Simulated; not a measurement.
# Nb4Ba6Ga5Ge, PBE: a self-consistent calculation at fixed positions

Program: an electronic-structure code (development build), plane waves with its own PAW datasets. The cell is a crystal's, with a point defect. It was generated, and needn't be a real material.

## Input

Lengths are in Å, energies in eV and positions fractional. Keys for the starting density, mixing and convergence are left out.

```yaml
crystal:
  lattice:
    - [4.291711, 7.563911, -0.172505]
    - [-4.495455, 7.681542, 0.053308]
    - [-0.156112, -0.047576, 6.148492]
  atoms:
    - { symbol: Nb, position: [0.334028, 0.328005, 0.999961] }
    - { symbol: Nb, position: [0.66381, 0.668718, 0.502889] }
    - { symbol: Nb, position: [0.669205, 0.666655, 0.997487] }
    - { symbol: Nb, position: [0.334215, 0.331031, 0.500641] }
    - { symbol: Ba, position: [0.248826, 0.754819, 0.251929] }
    - { symbol: Ba, position: [0.246567, 0.002752, 0.754315] }
    - { symbol: Ba, position: [0.99722, 0.244227, 0.250053] }
    - { symbol: Ba, position: [0.759882, 0.247494, 0.75017] }
    - { symbol: Ba, position: [0.758831, 0.998296, 0.252239] }
    - { symbol: Ba, position: [0.002534, 0.746468, 0.751552] }
    - { symbol: Ga, position: [0.606326, 0.389928, 0.251065] }
    - { symbol: Ga, position: [0.610614, 0.998507, 0.746842] }
    - { symbol: Ge, position: [0.002213, 0.61058, 0.248539] }
    - { symbol: Ga, position: [0.391238, 0.607401, 0.743036] }
    - { symbol: Ga, position: [0.387329, 0.994997, 0.242685] }
    - { symbol: Ga, position: [0.008775, 0.383016, 0.744939] }
kpoints:
  mp_grid: { grid: [3, 3, 3], shift: [0.0, 0.0, 0.0] }
magnetization:
  spin_polarized: false
scf:
  occupations: { method: fermi_dirac }
  lower_state_search: "off"
hamiltonian:
  pseudopotentials: { kind: paw }
  xc: pbe
basis:
  ecutwfc: 420
```

## Result

- Free energy: -77111.6916 eV per cell, -4819.4807 eV per atom (its zero depends on the PAW datasets)
- Energy extrapolated to zero smearing: -77111.3256 eV per cell
- Valence electrons: 191
- k-points at the start of the run: 14
- Spin: not polarised

Electrons near each atom are the smooth valence density's integral over a sphere (radii in Å: Nb 1.40, Ba 1.40, Ga 1.40, Ge 1.40). The spheres may overlap, only waves up to 11 Å⁻¹ are summed, and the values aren't ionic charges.

| Atom | Electrons |
|---|---|
| Nb 1 | 11.04 |
| Nb 2 | 11.05 |
| Nb 3 | 11.04 |
| Nb 4 | 11.04 |
| Ba 5 | 7.53 |
| Ba 6 | 7.53 |
| Ba 7 | 7.53 |
| Ba 8 | 7.52 |
| Ba 9 | 7.52 |
| Ba 10 | 7.53 |
| Ga 11 | 12.00 |
| Ga 12 | 11.99 |
| Ge 13 | 12.90 |
| Ga 14 | 11.99 |
| Ga 15 | 12.01 |
| Ga 16 | 12.03 |

Long-wave Fourier components of the smooth valence density, as its integral over the cell times exp(-iG·r), in electrons:

| h k l | d, Å | Re | Im |
|---|---|---|---|
| 0 1 0 | 7.697 | -19.4 | 0.32 |
| 1 1 0 | 7.620 | -20.1 | 0.03 |
| 1 0 0 | 7.517 | -18.1 | -1.10 |
| 0 0 1 | 6.142 | -0.46 | -0.48 |
| 0 1 1 | 4.889 | 2.32 | 0.06 |
| 1 0 -1 | 4.883 | 0.39 | 0.69 |
| 1 1 -1 | 4.821 | -1.84 | 0.44 |
| 1 1 1 | 4.744 | -0.20 | -1.21 |
| 0 1 -1 | 4.717 | -0.19 | -0.30 |
| 1 0 1 | 4.639 | 0.28 | -1.11 |
| 1 2 0 | 4.450 | -3.34 | -2.04 |
| 1 -1 0 | 4.388 | -2.58 | 0.42 |
| 2 1 0 | 4.345 | -4.41 | 1.66 |
| 0 2 0 | 3.848 | -0.44 | -0.49 |

This state isn't known to be the ground state.
